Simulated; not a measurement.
# O4Cl2Cd2Bi2, a composed functional: a self-consistent calculation at fixed positions

Program: an electronic-structure code (development build), plane waves with its own PAW datasets. The cell is a slab in vacuum. It was generated, and needn't be a real material.

## Input

Lengths are in Å, energies in eV and positions fractional. Keys for the starting density, mixing and convergence are left out.

```yaml
crystal:
  lattice:
    - [6.032563, 0.0, 0.0]
    - [-1.50838, 7.39113, 0.0]
    - [0.0, 0.0, 19.30006135]
  atoms:
    - { symbol: O, position: [0.528383, 0.88063, 0.55257898] }
    - { symbol: O, position: [0.506643, 0.131223, 0.44611152] }
    - { symbol: O, position: [0.573028, 0.396085, 0.54521981] }
    - { symbol: O, position: [0.443673, 0.605866, 0.44493415] }
    - { symbol: Cl, position: [0.043502, 0.829597, 0.44041311] }
    - { symbol: Cl, position: [0.966286, 0.179205, 0.55958689] }
    - { symbol: Cd, position: [0.65942, 0.918169, 0.44824117] }
    - { symbol: Cd, position: [0.363201, 0.076442, 0.54469976] }
    - { symbol: Bi, position: [0.329218, 0.588464, 0.55305129] }
    - { symbol: Bi, position: [0.695036, 0.390225, 0.44597681] }
kpoints:
  mp_grid: { grid: [3, 3, 1], shift: [0.0, 0.5, 0.0] }
magnetization:
  spin_polarized: false
scf:
  occupations: { method: fermi_dirac }
  lower_state_search: "off"
hamiltonian:
  pseudopotentials: { kind: paw }
  xc:
    exchange: { pbe: { weight: 1.0, kappa: 0.776, mu: 0.2666 } }
    correlation: pbesol
efield:
  axis: 3
  dipole_correction: true
  amplitude: -0.227
basis:
  ecutwfc: 420
```

## Result

- Free energy: -46053.0112 eV per cell, -4605.3011 eV per atom (its zero depends on the PAW datasets)
- Energy extrapolated to zero smearing: -46053.0112 eV per cell
- Valence electrons: 108
- k-points at the start of the run: 5
- Spin: not polarised

Electrons near each atom are the smooth valence density's integral over a sphere (radii in Å: O 0.95, Cl 1.28, Cd 1.40, Bi 1.40). The spheres may overlap, only waves up to 11 Å⁻¹ are summed, and the values aren't ionic charges.

| Atom | Electrons |
|---|---|
| O 1 | 5.65 |
| O 2 | 5.73 |
| O 3 | 5.63 |
| O 4 | 5.52 |
| Cl 5 | 6.17 |
| Cl 6 | 6.15 |
| Cd 7 | 18.82 |
| Cd 8 | 18.91 |
| Bi 9 | 12.64 |
| Bi 10 | 12.82 |

Long-wave Fourier components of the smooth valence density, as its integral over the cell times exp(-iG·r), in electrons:

| h k l | d, Å | Re | Im |
|---|---|---|---|
| 0 0 1 | 19.300 | -101 | -1.26 |
| 0 0 2 | 9.650 | 81.3 | 2.11 |
| 0 1 0 | 7.391 | 16.1 | -1.23 |
| 0 1 1 | 6.902 | -11.4 | 0.69 |
| 0 1 -1 | 6.902 | -19.3 | 1.89 |
| 0 0 3 | 6.433 | -53.5 | -2.24 |
| 1 0 0 | 5.911 | -41.0 | 3.67 |
| 0 1 2 | 5.868 | 5.85 | -0.41 |
| 0 1 -2 | 5.868 | 20.3 | -2.49 |
| 1 0 1 | 5.652 | 51.5 | -3.50 |
| 1 0 -1 | 5.652 | 26.2 | -3.12 |
| 1 -1 0 | 5.145 | -8.66 | 1.38 |
| 1 0 2 | 5.040 | -56.0 | 2.78 |
| 1 0 -2 | 5.040 | -9.50 | 1.80 |

This state isn't known to be the ground state.
